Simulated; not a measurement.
# Ga2CdSe4, PBE: a self-consistent calculation at fixed positions

Program: an electronic-structure code (development build), plane waves with its own PAW datasets. The cell is a known structure type with other elements put in, then strained and with its atoms displaced. It was generated, and needn't be a real material.

## Input

Lengths are in Å, energies in eV and positions fractional. Keys for the starting density, mixing and convergence are left out.

```yaml
crystal:
  lattice:
    - [-0.023866, 6.072696, 0.051027]
    - [5.785858, -0.023866, -0.025158]
    - [2.903722, 2.978321, -5.417141]
  atoms:
    - { symbol: Ga, position: [0.516483, 0.518341, 0.952769] }
    - { symbol: Ga, position: [0.680829, 0.192464, 0.559306] }
    - { symbol: Cd, position: [0.016796, 0.039131, 0.973029] }
    - { symbol: Se, position: [0.415703, 0.381977, 0.704877] }
    - { symbol: Se, position: [0.622114, 0.13717, 0.243643] }
    - { symbol: Se, position: [0.845631, 0.875844, 0.694724] }
    - { symbol: Se, position: [0.122565, 0.663084, 0.262671] }
kpoints:
  mp_grid: { grid: [4, 4, 4], shift: [0.0, 0.0, 0.5] }
magnetization:
  spin_polarized: false
scf:
  occupations: { method: fermi_dirac }
  lower_state_search: "off"
hamiltonian:
  pseudopotentials: { kind: paw }
  xc: pbe
basis:
  ecutwfc: 420
```

## Result

- Free energy: -37698.6601 eV per cell, -5385.5229 eV per atom (its zero depends on the PAW datasets)
- Energy extrapolated to zero smearing: -37698.6599 eV per cell
- Valence electrons: 110
- k-points at the start of the run: 32
- Spin: not polarised

Electrons near each atom are the smooth valence density's integral over a sphere (radii in Å: Ga 1.40, Cd 1.40, Se 1.40). The spheres may overlap, only waves up to 11 Å⁻¹ are summed, and the values aren't ionic charges.

| Atom | Electrons |
|---|---|
| Ga 1 | 12.01 |
| Ga 2 | 12.57 |
| Cd 3 | 18.82 |
| Se 4 | 15.35 |
| Se 5 | 15.04 |
| Se 6 | 15.26 |
| Se 7 | 14.85 |

Long-wave Fourier components of the smooth valence density, as its integral over the cell times exp(-iG·r), in electrons:

| h k l | d, Å | Re | Im |
|---|---|---|---|
| 0 0 1 | 5.429 | 8.14 | 8.74 |
| 1 0 0 | 5.338 | -2.87 | 13.9 |
| 1 0 1 | 5.262 | 2.30 | -17.1 |
| 0 1 1 | 5.124 | 7.85 | 3.39 |
| 0 1 0 | 5.088 | 10.9 | -11.4 |
| 1 -1 0 | 4.205 | 15.7 | -3.17 |
| 1 1 1 | 4.172 | 17.6 | -16.7 |
| 1 -1 -1 | 3.354 | 29.2 | -43.5 |
| 1 1 0 | 3.317 | 33.9 | 45.1 |
| 1 1 2 | 3.299 | 40.4 | -37.1 |
| 1 -1 1 | 3.296 | 21.3 | 48.7 |
| 1 0 -1 | 3.132 | 14.4 | -3.80 |
| 1 0 2 | 3.086 | 16.2 | 8.09 |
| 0 1 2 | 3.080 | 0.19 | -14.0 |

This state isn't known to be the ground state.
